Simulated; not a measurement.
# Lu2Cl2O2, r2SCAN: a self-consistent calculation at fixed positions

Program: an electronic-structure code (development build), plane waves with its own PAW datasets. The cell is a known structure type with other elements put in, at an estimated volume. It was generated, and needn't be a real material.

## Input

Lengths are in Å, energies in eV and positions fractional. Keys for the starting density, mixing and convergence are left out.

```yaml
crystal:
  lattice:
    - [3.621304, 0.0, 0.0]
    - [0.0, 3.621304, 0.0]
    - [0.0, 0.0, 8.036012]
  atoms:
    - { symbol: Lu, position: [0.75, 0.75, 0.36724] }
    - { symbol: Lu, position: [0.25, 0.25, 0.63276] }
    - { symbol: Cl, position: [0.25, 0.25, 0.1718] }
    - { symbol: Cl, position: [0.75, 0.75, 0.8282] }
    - { symbol: O, position: [0.75, 0.25, 0.5] }
    - { symbol: O, position: [0.25, 0.75, 0.5] }
kpoints:
  mp_grid: { grid: [5, 5, 3], shift: [0.5, 0.5, 0.0] }
magnetization:
  spin_polarized: false
scf:
  occupations: { method: methfessel_paxton, width: 0.169 }
  lower_state_search: "off"
hamiltonian:
  pseudopotentials: { kind: paw }
  xc: r2scan
basis:
  ecutwfc: 500
```

## Result

- Free energy: -32806.0512 eV per cell, -5467.6752 eV per atom (its zero depends on the PAW datasets)
- Energy extrapolated to zero smearing: -32806.0512 eV per cell
- Valence electrons: 76
- k-points at the start of the run: 12
- Spin: not polarised

Electrons near each atom are the smooth valence density's integral over a sphere (radii in Å: Lu 1.40, Cl 1.28, O 0.95). The spheres may overlap, only waves up to 11 Å⁻¹ are summed, and the values aren't ionic charges.

| Atom | Electrons |
|---|---|
| Lu 1 | 23.27 |
| Lu 2 | 23.27 |
| Cl 3 | 6.24 |
| Cl 4 | 6.24 |
| O 5 | 5.95 |
| O 6 | 5.95 |

Long-wave Fourier components of the smooth valence density, as the integral over the cell of the density times exp(-iG·r), in electrons:

| h k l | d, Å | Re | Im |
|---|---|---|---|
| 0 0 1 | 8.036 | -36.9 | 0.00 |
| 0 0 2 | 4.018 | 1.46 | 0.00 |
| 0 1 1 | 3.302 | 19.7 | 0.00 |
| 0 1 -1 | 3.302 | -19.7 | 0.00 |
| 1 0 1 | 3.302 | 19.7 | 0.00 |
| 1 0 -1 | 3.302 | -19.7 | 0.00 |
| 0 1 2 | 2.690 | -37.0 | 0.00 |
| 0 1 -2 | 2.690 | 37.0 | 0.00 |
| 1 0 2 | 2.690 | -37.0 | 0.00 |
| 1 0 -2 | 2.690 | 37.0 | 0.00 |
| 0 0 3 | 2.679 | 11.7 | 0.00 |
| 1 1 0 | 2.561 | -28.3 | 0.00 |
| 1 -1 0 | 2.561 | 28.3 | 0.00 |
| 1 1 1 | 2.440 | 10.1 | 0.00 |

This state isn't known to be the ground state.
